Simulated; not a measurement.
# Mn2As2Zn, PBE: a self-consistent calculation at fixed positions

Program: an electronic-structure code (development build), plane waves with its own PAW datasets. The cell matches entry 1536588 of the Crystallography Open Database, at 1.042 times its volume per atom.

## Input

Lengths are in Å, energies in eV and positions fractional. Keys for the starting density, mixing and convergence are left out.

```yaml
crystal:
  lattice:
    - [4.155251, 0.0, 0.0]
    - [-2.077625, 3.598554, 0.0]
    - [0.0, 0.0, 6.662187]
  atoms:
    - { symbol: Mn, position: [0.3333, 0.6667, 0.36944] }
    - { symbol: Mn, position: [0.6667, 0.3333, 0.63056] }
    - { symbol: As, position: [0.3333, 0.6667, 0.76793] }
    - { symbol: As, position: [0.6667, 0.3333, 0.23207] }
    - { symbol: Zn, position: [0.0, 0.0, 0.0] }
kpoints:
  mp_grid: { grid: [5, 5, 3], shift: [0.0, 0.0, 0.0] }
magnetization:
  spin_polarized: false
scf:
  occupations: { method: gaussian, width: 0.059 }
  lower_state_search: "off"
hamiltonian:
  pseudopotentials: { kind: paw }
  xc: pbe
basis:
  ecutwfc: 420
```

## Result

- Free energy: -20826.1192 eV per cell, -4165.2238 eV per atom (its zero depends on the PAW datasets)
- Energy extrapolated to zero smearing: -20826.1062 eV per cell
- Valence electrons: 72
- k-points at the start of the run: 24
- Spin: not polarised

Electrons near each atom are the smooth valence density's integral over a sphere (radii in Å: Mn 1.40, As 1.40, Zn 1.40). The spheres may overlap, only waves up to 11 Å⁻¹ are summed, and the values aren't ionic charges.

| Atom | Electrons |
|---|---|
| Mn 1 | 14.23 |
| Mn 2 | 14.23 |
| As 3 | 14.06 |
| As 4 | 14.06 |
| Zn 5 | 10.95 |

Long-wave Fourier components of the smooth valence density, as its integral over the cell times exp(-iG·r), in electrons:

| h k l | d, Å | Re | Im |
|---|---|---|---|
| 0 0 1 | 6.662 | -4.79 | 0.00 |
| 0 1 0 | 3.599 | -13.4 | 0.00 |
| 1 0 0 | 3.599 | -13.4 | 0.00 |
| 1 -1 0 | 3.599 | -13.5 | 0.00 |
| 0 0 2 | 3.331 | -13.5 | 0.00 |
| 0 1 1 | 3.166 | 10.4 | 0.00 |
| 0 1 -1 | 3.166 | 19.1 | 0.00 |
| 1 0 1 | 3.166 | 19.1 | 0.00 |
| 1 0 -1 | 3.166 | 10.4 | 0.00 |
| 1 -1 1 | 3.166 | 10.4 | 0.00 |
| 1 -1 -1 | 3.166 | 19.1 | 0.00 |
| 0 1 2 | 2.445 | -2.39 | 0.00 |
| 0 1 -2 | 2.445 | 35.2 | 0.00 |
| 1 0 2 | 2.445 | 35.2 | 0.00 |

This state isn't known to be the ground state.
